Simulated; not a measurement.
# Pt3Er3Sb3, r2SCAN: a self-consistent calculation at fixed positions

Program: an electronic-structure code (development build), plane waves with its own PAW datasets. The cell is a known structure type with other elements put in, at an estimated volume. It was generated, and needn't be a real material.

## Input

Lengths are in Å, energies in eV and positions fractional. Keys for the starting density, mixing and convergence are left out.

```yaml
crystal:
  lattice:
    - [7.625191, 0.0, 0.0]
    - [-3.812595, 6.603613, 0.0]
    - [0.0, 0.0, 3.818136]
  atoms:
    - { symbol: Pt, position: [0.3333, 0.6667, 0.0] }
    - { symbol: Pt, position: [0.6667, 0.3333, 0.0] }
    - { symbol: Er, position: [0.585, 0.0, 0.5] }
    - { symbol: Er, position: [0.415, 0.415, 0.5] }
    - { symbol: Er, position: [0.0, 0.585, 0.5] }
    - { symbol: Pt, position: [0.0, 0.0, 0.5] }
    - { symbol: Sb, position: [0.245, 0.0, 0.0] }
    - { symbol: Sb, position: [0.755, 0.755, 0.0] }
    - { symbol: Sb, position: [0.0, 0.245, 0.0] }
kpoints:
  mp_grid: { grid: [3, 3, 5], shift: [0.0, 0.0, 0.5] }
magnetization:
  spin_polarized: false
scf:
  occupations: { method: cold, width: 0.0143 }
hamiltonian:
  pseudopotentials: { kind: paw }
  xc: r2scan
basis:
  ecutwfc: 500
```

## Result

- Free energy: -93406.1930 eV per cell, -10378.4659 eV per atom (its zero depends on the PAW datasets)
- Energy extrapolated to zero smearing: -93406.1936 eV per cell
- Valence electrons: 165
- k-points at the start of the run: 23 (the crystal's symmetry wasn't imposed)
- Spin: not polarised

Electrons near each atom are the smooth valence density's integral over a sphere (radii in Å: Pt 1.40, Er 1.40, Sb 1.40). The spheres may overlap, only waves up to 11 Å⁻¹ are summed, and the values aren't ionic charges.

| Atom | Electrons |
|---|---|
| Pt 1 | 17.07 |
| Pt 2 | 17.07 |
| Er 3 | 20.03 |
| Er 4 | 20.03 |
| Er 5 | 20.03 |
| Pt 6 | 17.35 |
| Sb 7 | 13.26 |
| Sb 8 | 13.26 |
| Sb 9 | 13.26 |

Long-wave Fourier components of the smooth valence density, as its integral over the cell times exp(-iG·r), in electrons:

| h k l | d, Å | Re | Im |
|---|---|---|---|
| 0 1 0 | 6.604 | -0.36 | 0.00 |
| 1 0 0 | 6.604 | -0.36 | 0.00 |
| 1 -1 0 | 6.604 | -0.38 | 0.00 |
| 0 0 1 | 3.818 | -5.03 | 0.00 |
| 1 1 0 | 3.813 | 8.94 | 11.1 |
| 1 -2 0 | 3.813 | 8.94 | 11.1 |
| 2 -1 0 | 3.813 | 8.94 | -11.1 |
| 0 1 1 | 3.305 | -2.45 | 0.00 |
| 0 1 -1 | 3.305 | -2.45 | 0.00 |
| 1 0 1 | 3.305 | -2.45 | 0.00 |
| 1 0 -1 | 3.305 | -2.45 | 0.00 |
| 1 -1 1 | 3.305 | -2.46 | 0.00 |
| 1 -1 -1 | 3.305 | -2.47 | 0.00 |
| 0 2 0 | 3.302 | 20.6 | 0.00 |

This state isn't known to be the ground state.
